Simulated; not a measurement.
# Ir2, PBE: a self-consistent calculation at fixed positions

Program: an electronic-structure code (development build), plane waves with its own PAW datasets. The cell is a known structure type with other elements put in, then strained and with its atoms displaced. It was generated, and needn't be a real material.

## Input

Lengths are in Å, energies in eV and positions fractional. Keys for the starting density, mixing and convergence are left out.

```yaml
crystal:
  lattice:
    - [2.844992, -0.111721, 0.008205]
    - [-0.111721, 2.86771, -0.01123]
    - [0.008205, -0.01123, 3.050168]
  atoms:
    - { symbol: Ir, position: [0.489784, 0.501043, 0.439527] }
    - { symbol: Ir, position: [0.956437, 0.981224, 0.997779] }
kpoints:
  mp_grid: { grid: [6, 6, 6], shift: [0.0, 0.5, 0.5] }
magnetization:
  spin_polarized: false
scf:
  occupations: { method: fermi_dirac }
  lower_state_search: "off"
hamiltonian:
  pseudopotentials: { kind: paw }
  xc: pbe
basis:
  ecutwfc: 420
```

## Result

- Free energy: -23867.7122 eV per cell, -11933.8561 eV per atom (its zero depends on the PAW datasets)
- Energy extrapolated to zero smearing: -23867.6697 eV per cell
- Valence electrons: 34
- k-points at the start of the run: 108
- Spin: not polarised

Electrons near each atom are the smooth valence density's integral over a sphere (radii in Å: Ir 1.40). The spheres may overlap, only waves up to 11 Å⁻¹ are summed, and the values aren't ionic charges.

| Atom | Electrons |
|---|---|
| Ir 1 | 16.89 |
| Ir 2 | 16.89 |

Long-wave Fourier components of the smooth valence density, as its integral over the cell times exp(-iG·r), in electrons:

| h k l | d, Å | Re | Im |
|---|---|---|---|
| 0 0 1 | 3.050 | 0.73 | -3.64 |
| 0 1 0 | 2.861 | -0.07 | 1.19 |
| 1 0 0 | 2.838 | -0.34 | 1.96 |
| 1 -1 0 | 2.099 | 12.3 | 1.40 |
| 0 1 -1 | 2.094 | 11.8 | -1.68 |
| 1 0 1 | 2.083 | 11.4 | 4.36 |
| 0 1 1 | 2.079 | 11.7 | 3.02 |
| 1 0 -1 | 2.073 | 11.6 | -0.33 |
| 1 1 0 | 1.941 | 10.3 | 2.36 |
| 1 -1 1 | 1.736 | 0.37 | -1.15 |
| 1 -1 -1 | 1.722 | 0.16 | 1.87 |
| 1 1 -1 | 1.638 | -0.07 | 2.50 |
| 1 1 1 | 1.636 | 0.04 | -0.09 |
| 0 0 2 | 1.525 | 5.19 | 2.16 |

This state isn't known to be the ground state.
